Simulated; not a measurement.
# V, PBE: a self-consistent calculation at fixed positions

Program: an electronic-structure code (development build), plane waves with its own PAW datasets. The system is an isolated atom, molecule or cluster in a periodic box.

## Input

Lengths are in Å, energies in eV and positions fractional. Keys for the starting density, mixing and convergence are left out.

```yaml
crystal:
  lattice:
    - [5.390388, 0.0, 0.0]
    - [0.0, 8.399991, 0.0]
    - [0.0, 0.0, 5.977956]
  atoms:
    - { symbol: V, position: [0.148444, 0.308237, 0.95303] }
kpoints:
  mp_grid: { grid: [1, 1, 1], shift: [0.0, 0.0, 0.0] }
magnetization:
  spin_polarized: false
scf:
  occupations: { method: fermi_dirac }
  lower_state_search: "off"
hamiltonian:
  pseudopotentials: { kind: paw }
  xc: pbe
basis:
  ecutwfc: 420
```

## Result

- Free energy: -2905.5493 eV per cell, -2905.5493 eV per atom (its zero depends on the PAW datasets)
- Energy extrapolated to zero smearing: -2905.2174 eV per cell
- Valence electrons: 13
- k-points at the start of the run: 1
- Spin: not polarised

Electrons near each atom are the smooth valence density's integral over a sphere (radii in Å: V 1.40). The spheres may overlap, only waves up to 11 Å⁻¹ are summed, and the values aren't ionic charges.

| Atom | Electrons |
|---|---|
| V 1 | 11.35 |

Long-wave Fourier components of the smooth valence density, as its integral over the cell times exp(-iG·r), in electrons:

| h k l | d, Å | Re | Im |
|---|---|---|---|
| 0 1 0 | 8.400 | -4.30 | -11.2 |
| 0 0 1 | 5.978 | 10.6 | 3.23 |
| 1 0 0 | 5.390 | 6.36 | -8.58 |
| 0 1 1 | 4.870 | -0.74 | -10.4 |
| 0 1 -1 | 4.870 | -6.42 | -8.26 |
| 1 1 0 | 4.537 | -9.74 | -2.72 |
| 1 -1 0 | 4.537 | 5.43 | 8.54 |
| 0 2 0 | 4.200 | -7.45 | 6.69 |
| 1 0 1 | 4.003 | 7.69 | -5.70 |
| 1 0 -1 | 4.003 | 3.22 | -9.02 |
| 1 1 1 | 3.614 | -7.71 | -4.91 |
| 1 1 -1 | 3.614 | -9.15 | 0.21 |
| 1 -1 1 | 3.614 | 2.45 | 8.81 |
| 1 -1 -1 | 3.614 | 6.94 | 5.95 |

This state isn't known to be the ground state.
